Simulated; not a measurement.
# TlOCH3, r2SCAN: a self-consistent calculation at fixed positions

Program: an electronic-structure code (development build), plane waves with its own PAW datasets. The system is an isolated atom, molecule or cluster in a periodic box.

## Input

Lengths are in Å, energies in eV and positions fractional. Keys for the starting density, mixing and convergence are left out.

```yaml
crystal:
  lattice:
    - [12.401587, 0.0, 0.0]
    - [0.0, 12.401587, 0.0]
    - [0.0, 0.0, 12.401587]
  atoms:
    - { symbol: Tl, position: [0.5, 0.5, 0.5], spin: 1.0 }
    - { symbol: O, position: [0.5, 0.5, 0.647970882], spin: 0.0 }
    - { symbol: C, position: [0.5, 0.5, 0.333670243], spin: 0.0 }
    - { symbol: H, position: [0.5, 0.582968348, 0.304665891], spin: 0.0 }
    - { symbol: H, position: [0.571852697, 0.458515826, 0.304665891], spin: 0.0 }
    - { symbol: H, position: [0.428147303, 0.458515826, 0.304665891], spin: 0.0 }
kpoints:
  mp_grid: { grid: [1, 1, 1], shift: [0.0, 0.0, 0.0] }
magnetization:
  spin_polarized: true
scf:
  occupations: { method: fermi_dirac, width: 0.0103 }
hamiltonian:
  pseudopotentials: { kind: paw }
  xc: r2scan
basis:
  ecutwfc: 500
total_charge: 1
```

## Result

- Free energy: -12316.3976 eV per cell, -2052.7329 eV per atom (its zero depends on the PAW datasets)
- Energy extrapolated to zero smearing: -12316.3976 eV per cell
- Valence electrons: 25
- k-points at the start of the run: 1
- Spin: collinear
- Total spin moment of the cell: about 1.0 μB

Electrons near each atom are the smooth valence density's integral over a sphere (radii in Å: Tl 1.40, O 0.95, C 1.06, H 0.66). The spheres may overlap, only waves up to 11 Å⁻¹ are summed, and the values aren't ionic charges. The spin moments are the program's own, from other spheres that don't overlap.

| Atom | Electrons | Spin moment, μB |
|---|---|---|
| Tl 1 | 11.67 | 0.02 |
| O 2 | 5.43 | 0.79 |
| C 3 | 4.42 | -0.01 |
| H 4 | 0.86 | 0.00 |
| H 5 | 0.86 | 0.00 |
| H 6 | 0.86 | 0.00 |

Long-wave Fourier components of the smooth valence density, as its integral over the cell times exp(-iG·r), in electrons:

| h k l | d, Å | Re | Im |
|---|---|---|---|
| 0 0 1 | 12.402 | -18.1 | -1.14 |
| 0 1 0 | 12.402 | -24.1 | -0.01 |
| 1 0 0 | 12.402 | -24.1 | 0.00 |
| 0 1 1 | 8.769 | 17.5 | 0.94 |
| 0 1 -1 | 8.769 | 17.5 | -0.93 |
| 1 0 1 | 8.769 | 17.5 | 0.91 |
| 1 0 -1 | 8.769 | 17.5 | -0.91 |
| 1 1 0 | 8.769 | 23.3 | -0.03 |
| 1 -1 0 | 8.769 | 23.3 | 0.03 |
| 1 1 1 | 7.160 | -17.0 | -0.71 |
| 1 1 -1 | 7.160 | -16.9 | 0.73 |
| 1 -1 1 | 7.160 | -16.9 | -0.73 |
| 1 -1 -1 | 7.160 | -17.0 | 0.71 |
| 0 0 2 | 6.201 | 5.09 | -0.53 |

This state isn't known to be the ground state.
